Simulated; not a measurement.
# In2PTe4, r2SCANh: a self-consistent calculation at fixed positions

Program: an electronic-structure code (development build), plane waves with its own PAW datasets. The cell is a known structure type with other elements put in, at an estimated volume. It was generated, and needn't be a real material.

## Input

Lengths are in Å, energies in eV and positions fractional. Keys for the starting density, mixing and convergence are left out.

```yaml
crystal:
  lattice:
    - [0.0, 6.044504, 0.0]
    - [6.044504, 0.0, 0.0]
    - [3.022252, 3.022252, -6.043527]
  atoms:
    - { symbol: In, position: [0.75, 0.25, 0.5] }
    - { symbol: P, position: [0.0, 0.0, 0.0] }
    - { symbol: Te, position: [0.365, 0.405, 0.73] }
    - { symbol: Te, position: [0.595, 0.095, 0.27] }
    - { symbol: Te, position: [0.905, 0.865, 0.73] }
    - { symbol: Te, position: [0.135, 0.635, 0.27] }
    - { symbol: In, position: [0.5, 0.5, 0.0] }
kpoints:
  mp_grid: { grid: [2, 2, 2], shift: [0, 0, 0] }
magnetization:
  spin_polarized: false
scf:
  occupations: { method: fermi_dirac }
hamiltonian:
  pseudopotentials: { kind: paw }
  xc: r2scanh
basis:
  ecutwfc: 500
```

## Result

The hybrid ran on the mesh above. Its free energy and density were then corrected to a 4×4×3 mesh, by adding the change that an r2SCAN run showed between the two meshes.

- Free energy: -39961.2857 eV per cell, -5708.7551 eV per atom (its zero depends on the PAW datasets)
- Valence electrons: 95
- k-points at the start of the run: 4
- Spin: not polarised

Electrons near each atom are the smooth valence density's integral over a sphere (radii in Å: In 1.40, P 1.39, Te 1.40). The spheres may overlap, only waves up to 11 Å⁻¹ are summed, and the values aren't ionic charges.

| Atom | Electrons |
|---|---|
| In 1 | 11.57 |
| P 2 | 4.22 |
| Te 3 | 14.18 |
| Te 4 | 14.18 |
| Te 5 | 14.18 |
| Te 6 | 14.18 |
| In 7 | 11.60 |

Long-wave Fourier components of the smooth valence density, as its integral over the cell times exp(-iG·r), in electrons:

| h k l | d, Å | Re | Im |
|---|---|---|---|
| 0 0 1 | 6.043 | -3.10 | 0.00 |
| 0 1 0 | 5.406 | -7.06 | -5.58 |
| 0 1 1 | 5.406 | -7.06 | 5.58 |
| 1 0 0 | 5.406 | -7.06 | 5.58 |
| 1 0 1 | 5.406 | -7.07 | -5.58 |
| 1 1 1 | 4.274 | 2.14 | 0.00 |
| 1 -1 0 | 4.274 | 2.15 | 0.00 |
| 1 1 0 | 3.490 | 19.3 | 41.4 |
| 1 1 2 | 3.490 | 19.3 | -41.4 |
| 1 -1 1 | 3.490 | 19.3 | 41.4 |
| 1 -1 -1 | 3.490 | 19.3 | -41.4 |
| 0 1 2 | 3.353 | -6.11 | -11.0 |
| 0 1 -1 | 3.353 | -6.11 | 11.0 |
| 1 0 2 | 3.353 | -6.11 | 11.0 |

This state isn't known to be the ground state.
